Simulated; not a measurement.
# Li6P2, PBEsol: a self-consistent calculation at fixed positions

Program: an electronic-structure code (development build), plane waves with its own PAW datasets. The cell is strained, with displaced atoms. It was generated, and needn't be a real material.

## Input

Lengths are in Å, energies in eV and positions fractional. Keys for the starting density, mixing and convergence are left out.

```yaml
crystal:
  lattice:
    - [4.449196, 0.013542, -0.021703]
    - [-2.21287, 3.711635, 0.003961]
    - [-0.038784, -0.014219, 7.416462]
  atoms:
    - { symbol: Li, position: [0.954179, 0.988166, 0.241582] }
    - { symbol: Li, position: [0.968271, 0.03868, 0.747439] }
    - { symbol: Li, position: [0.294338, 0.665581, 0.574414] }
    - { symbol: Li, position: [0.633632, 0.276613, 0.070393] }
    - { symbol: Li, position: [0.312372, 0.618566, 0.889022] }
    - { symbol: Li, position: [0.637415, 0.377346, 0.429514] }
    - { symbol: P, position: [0.339659, 0.67446, 0.265233] }
    - { symbol: P, position: [0.733768, 0.388391, 0.771029] }
kpoints:
  mp_grid: { grid: [5, 5, 3], shift: [0.0, 0.0, 0.0] }
magnetization:
  spin_polarized: false
scf:
  occupations: { method: fermi_dirac }
  lower_state_search: "off"
hamiltonian:
  pseudopotentials: { kind: paw }
  xc: pbesol
basis:
  ecutwfc: 420
```

## Result

- Free energy: -2702.8223 eV per cell, -337.8528 eV per atom (its zero depends on the PAW datasets)
- Energy extrapolated to zero smearing: -2702.8219 eV per cell
- Valence electrons: 28
- k-points at the start of the run: 38
- Spin: not polarised

Electrons near each atom are the smooth valence density's integral over a sphere (radii in Å: Li 1.40, P 1.39). The spheres may overlap, only waves up to 11 Å⁻¹ are summed, and the values aren't ionic charges.

| Atom | Electrons |
|---|---|
| Li 1 | 2.83 |
| Li 2 | 2.95 |
| Li 3 | 2.87 |
| Li 4 | 2.84 |
| Li 5 | 2.82 |
| Li 6 | 2.74 |
| P 7 | 4.45 |
| P 8 | 4.53 |

Long-wave Fourier components of the smooth valence density, as its integral over the cell times exp(-iG·r), in electrons:

| h k l | d, Å | Re | Im |
|---|---|---|---|
| 0 0 1 | 7.416 | -0.08 | 0.58 |
| 1 0 0 | 3.828 | -1.91 | 0.70 |
| 1 -1 0 | 3.808 | -2.78 | 1.21 |
| 0 1 0 | 3.718 | -3.72 | 0.05 |
| 0 0 2 | 3.708 | -5.27 | 1.39 |
| 1 0 -1 | 3.417 | 0.95 | -0.69 |
| 1 -1 -1 | 3.397 | -0.50 | 0.86 |
| 1 0 1 | 3.387 | -0.81 | 2.29 |
| 1 -1 1 | 3.378 | -0.13 | -0.73 |
| 0 1 -1 | 3.329 | -0.37 | 0.02 |
| 0 1 1 | 3.319 | 1.74 | -2.75 |
| 1 0 -2 | 2.678 | -4.62 | 0.01 |
| 1 -1 -2 | 2.666 | -3.34 | -2.70 |
| 1 0 2 | 2.650 | -4.32 | -1.27 |

This state isn't known to be the ground state.
